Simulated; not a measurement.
# Ru2PrGe2, r2SCAN: a self-consistent calculation at fixed positions

Program: an electronic-structure code (development build), plane waves with its own PAW datasets. The cell is strained, with displaced atoms. It was generated, and needn't be a real material.

## Input

Lengths are in Å, energies in eV and positions fractional. Keys for the starting density, mixing and convergence are left out.

```yaml
crystal:
  lattice:
    - [0.014355, 4.246349, -0.126635]
    - [4.335196, 0.014355, 0.176087]
    - [1.967792, 2.279207, -5.283043]
  atoms:
    - { symbol: Ru, position: [0.645533, 0.225701, 0.530387] }
    - { symbol: Ru, position: [0.302523, 0.800714, 0.470797] }
    - { symbol: Pr, position: [0.982399, 0.983663, 0.001063] }
    - { symbol: Ge, position: [0.383057, 0.396203, 0.215882] }
    - { symbol: Ge, position: [0.639094, 0.635022, 0.718126] }
kpoints:
  mp_grid: { grid: [5, 5, 4], shift: [0.5, 0.5, 0.0] }
magnetization:
  spin_polarized: true
scf:
  occupations: { method: fermi_dirac, width: 0.026 }
hamiltonian:
  pseudopotentials: { kind: paw }
  xc: r2scan
basis:
  ecutwfc: 500
```

## Result

- Free energy: -27338.0905 eV per cell, -5467.6181 eV per atom (its zero depends on the PAW datasets)
- Energy extrapolated to zero smearing: -27338.0865 eV per cell
- Valence electrons: 73
- k-points at the start of the run: 51
- Spin: collinear
- Total spin moment of the cell: about 2.2 μB

Electrons near each atom are the smooth valence density's integral over a sphere (radii in Å: Ru 1.40, Pr 1.40, Ge 1.40). The spheres may overlap, only waves up to 11 Å⁻¹ are summed, and the values aren't ionic charges. The spin moments are the program's own, from other spheres that don't overlap.

| Atom | Electrons | Spin moment, μB |
|---|---|---|
| Ru 1 | 15.27 | -0.10 |
| Ru 2 | 15.28 | -0.06 |
| Pr 3 | 10.41 | 2.17 |
| Ge 4 | 13.18 | 0.00 |
| Ge 5 | 13.41 | 0.00 |

Long-wave Fourier components of the smooth valence density, as its integral over the cell times exp(-iG·r), in electrons:

| h k l | d, Å | Re | Im |
|---|---|---|---|
| 0 0 1 | 5.288 | -16.8 | 0.08 |
| 0 1 0 | 4.120 | -2.75 | 1.96 |
| 1 0 1 | 4.018 | -1.13 | -0.26 |
| 0 1 1 | 3.896 | -8.56 | -0.80 |
| 1 0 0 | 3.859 | -18.7 | 0.07 |
| 1 1 1 | 3.043 | 8.35 | 0.67 |
| 1 -1 0 | 3.013 | 6.76 | -4.01 |
| 0 1 -1 | 2.846 | 9.74 | -2.65 |
| 1 0 2 | 2.792 | 14.8 | 4.46 |
| 1 -1 1 | 2.734 | 23.1 | 4.50 |
| 1 1 0 | 2.654 | 17.5 | 1.93 |
| 0 0 2 | 2.644 | 3.76 | -7.47 |
| 1 0 -1 | 2.637 | 27.4 | -1.18 |
| 0 1 2 | 2.632 | 14.4 | 4.65 |

This state isn't known to be the ground state. An open f shell has many self-consistent states, and a run often ends in a higher one.
